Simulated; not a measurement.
# Tl2KSe2O6, a composed functional: a self-consistent calculation at fixed positions

Program: an electronic-structure code (development build), plane waves with its own PAW datasets. The cell is a known structure type with other elements put in, then strained and with its atoms displaced. It was generated, and needn't be a real material.

## Input

Lengths are in Å, energies in eV and positions fractional. Keys for the starting density, mixing and convergence are left out.

```yaml
crystal:
  lattice:
    - [5.740397, -0.057225, -0.014781]
    - [-2.919757, 4.888344, 0.021028]
    - [-2.904311, 1.667266, 6.828309]
  atoms:
    - { symbol: Tl, position: [0.803919, 0.199518, 0.404856] }
    - { symbol: Tl, position: [0.204125, 0.806176, 0.59207] }
    - { symbol: K, position: [0.006129, 0.004967, 0.001556] }
    - { symbol: Se, position: [0.630099, 0.37513, 0.88933] }
    - { symbol: Se, position: [0.365885, 0.626077, 0.104293] }
    - { symbol: O, position: [0.742987, 0.242911, 0.788451] }
    - { symbol: O, position: [0.745739, 0.707111, 0.785613] }
    - { symbol: O, position: [0.295983, 0.250852, 0.791994] }
    - { symbol: O, position: [0.251154, 0.751473, 0.208492] }
    - { symbol: O, position: [0.706846, 0.750855, 0.21013] }
    - { symbol: O, position: [0.245525, 0.294447, 0.211217] }
kpoints:
  mp_grid: { grid: [4, 4, 3], shift: [0.0, 0.5, 0.5] }
magnetization:
  spin_polarized: false
scf:
  occupations: { method: fermi_dirac }
  lower_state_search: "off"
hamiltonian:
  pseudopotentials: { kind: paw }
  xc: { exchange: { rpbe: 0.55, rpw86: 0.45 }, correlation: pbesol }
basis:
  ecutwfc: 420
```

## Result

- Free energy: -38976.5832 eV per cell, -3543.3257 eV per atom (its zero depends on the PAW datasets)
- Energy extrapolated to zero smearing: -38976.4853 eV per cell
- Valence electrons: 103
- k-points at the start of the run: 24
- Spin: not polarised

Electrons near each atom are the smooth valence density's integral over a sphere (radii in Å: Tl 1.40, K 1.40, Se 1.40, O 0.95). The spheres may overlap, only waves up to 11 Å⁻¹ are summed, and the values aren't ionic charges.

| Atom | Electrons |
|---|---|
| Tl 1 | 11.08 |
| Tl 2 | 11.09 |
| K 3 | 8.32 |
| Se 4 | 17.50 |
| Se 5 | 17.33 |
| O 6 | 5.71 |
| O 7 | 5.84 |
| O 8 | 5.83 |
| O 9 | 5.72 |
| O 10 | 5.77 |
| O 11 | 5.85 |

Long-wave Fourier components of the smooth valence density, as its integral over the cell times exp(-iG·r), in electrons:

| h k l | d, Å | Re | Im |
|---|---|---|---|
| 0 0 1 | 6.816 | 20.3 | 0.22 |
| 1 -1 -1 | 4.852 | -7.41 | 0.00 |
| 1 0 0 | 4.762 | -8.01 | -0.62 |
| 0 1 0 | 4.721 | -7.78 | -0.23 |
| 1 -1 0 | 4.469 | 0.44 | 0.34 |
| 1 0 -1 | 4.421 | 0.40 | 0.62 |
| 0 1 1 | 4.398 | -0.80 | -0.08 |
| 1 -1 -2 | 3.582 | -23.6 | 0.13 |
| 1 0 1 | 3.534 | -23.3 | -1.86 |
| 0 1 -1 | 3.512 | -23.4 | 0.10 |
| 0 0 2 | 3.408 | -8.76 | 0.00 |
| 1 -1 1 | 3.151 | 39.5 | 0.53 |
| 1 0 -2 | 3.142 | 38.8 | -1.04 |
| 0 1 2 | 3.137 | 38.3 | 0.22 |

This state isn't known to be the ground state.
